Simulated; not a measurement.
# CaF6PdCl, a composed functional: a self-consistent calculation at fixed positions

Program: an electronic-structure code (development build), plane waves with its own PAW datasets. The cell is a crystal's, with a point defect. It was generated, and needn't be a real material.

## Input

Lengths are in Å, energies in eV and positions fractional. Keys for the starting density, mixing and convergence are left out.

```yaml
crystal:
  lattice:
    - [2.680357, 4.928344, -0.073606]
    - [-2.716873, 4.949426, 0.005054]
    - [-2.77841, 1.619745, 5.371734]
  atoms:
    - { symbol: Ca, position: [0.477049, 0.011982, 0.487315] }
    - { symbol: F, position: [0.246072, 0.829745, 0.785265] }
    - { symbol: F, position: [0.924896, 0.487204, 0.791879] }
    - { symbol: F, position: [0.578643, 0.161357, 0.758987] }
    - { symbol: F, position: [0.726537, 0.153465, 0.218251] }
    - { symbol: F, position: [0.117277, 0.488947, 0.202648] }
    - { symbol: F, position: [0.377194, 0.86579, 0.232565] }
    - { symbol: Pd, position: [0.020211, 0.952522, 0.008372] }
    - { symbol: Cl, position: [0.257725, 0.457311, 0.870176] }
kpoints:
  mp_grid: { grid: [2, 3, 2], shift: [0, 0, 0] }
magnetization:
  spin_polarized: false
scf:
  occupations: { method: fermi_dirac }
hamiltonian:
  pseudopotentials: { kind: paw }
  xc:
    exchange: hjs_pbesol
    correlation: pbesol
    exx: { coeff: 0.291, omega: 0.168 }
basis:
  ecutwfc: 420
```

## Result

The hybrid ran on the mesh above. Its free energy and density were then corrected to a 4×5×4 mesh, by adding the change that a PBEsol run showed between the two meshes.

- Free energy: -14613.3956 eV per cell, -1623.7106 eV per atom (its zero depends on the PAW datasets)
- Valence electrons: 77
- k-points at the start of the run: 8
- Spin: not polarised

Electrons near each atom are the smooth valence density's integral over a sphere (radii in Å: Ca 1.40, F 0.96, Pd 1.40, Cl 1.28). The spheres may overlap, only waves up to 11 Å⁻¹ are summed, and the values aren't ionic charges.

| Atom | Electrons |
|---|---|
| Ca 1 | 8.47 |
| F 2 | 6.74 |
| F 3 | 6.67 |
| F 4 | 6.68 |
| F 5 | 6.66 |
| F 6 | 6.76 |
| F 7 | 6.70 |
| Pd 8 | 16.98 |
| Cl 9 | 6.17 |

Long-wave Fourier components of the smooth valence density, as its integral over the cell times exp(-iG·r), in electrons:

| h k l | d, Å | Re | Im |
|---|---|---|---|
| 0 0 1 | 5.342 | 18.5 | 2.13 |
| 1 1 0 | 4.738 | 5.66 | 9.03 |
| 0 1 1 | 4.578 | 2.68 | -2.12 |
| 1 0 0 | 4.489 | 6.20 | -10.5 |
| 1 1 1 | 4.178 | 17.1 | 5.03 |
| 1 0 -1 | 4.124 | 21.0 | -5.38 |
| 0 1 0 | 4.054 | 17.2 | 1.09 |
| 1 1 -1 | 3.133 | 17.4 | 5.55 |
| 0 1 2 | 3.091 | 13.4 | 0.65 |
| 1 0 1 | 3.008 | 18.8 | -3.01 |
| 1 2 1 | 2.820 | 7.19 | 3.33 |
| 2 1 0 | 2.801 | 3.13 | 0.31 |
| 1 -1 -1 | 2.698 | -0.69 | -1.30 |
| 1 0 -2 | 2.691 | 4.41 | 1.21 |

This state isn't known to be the ground state.
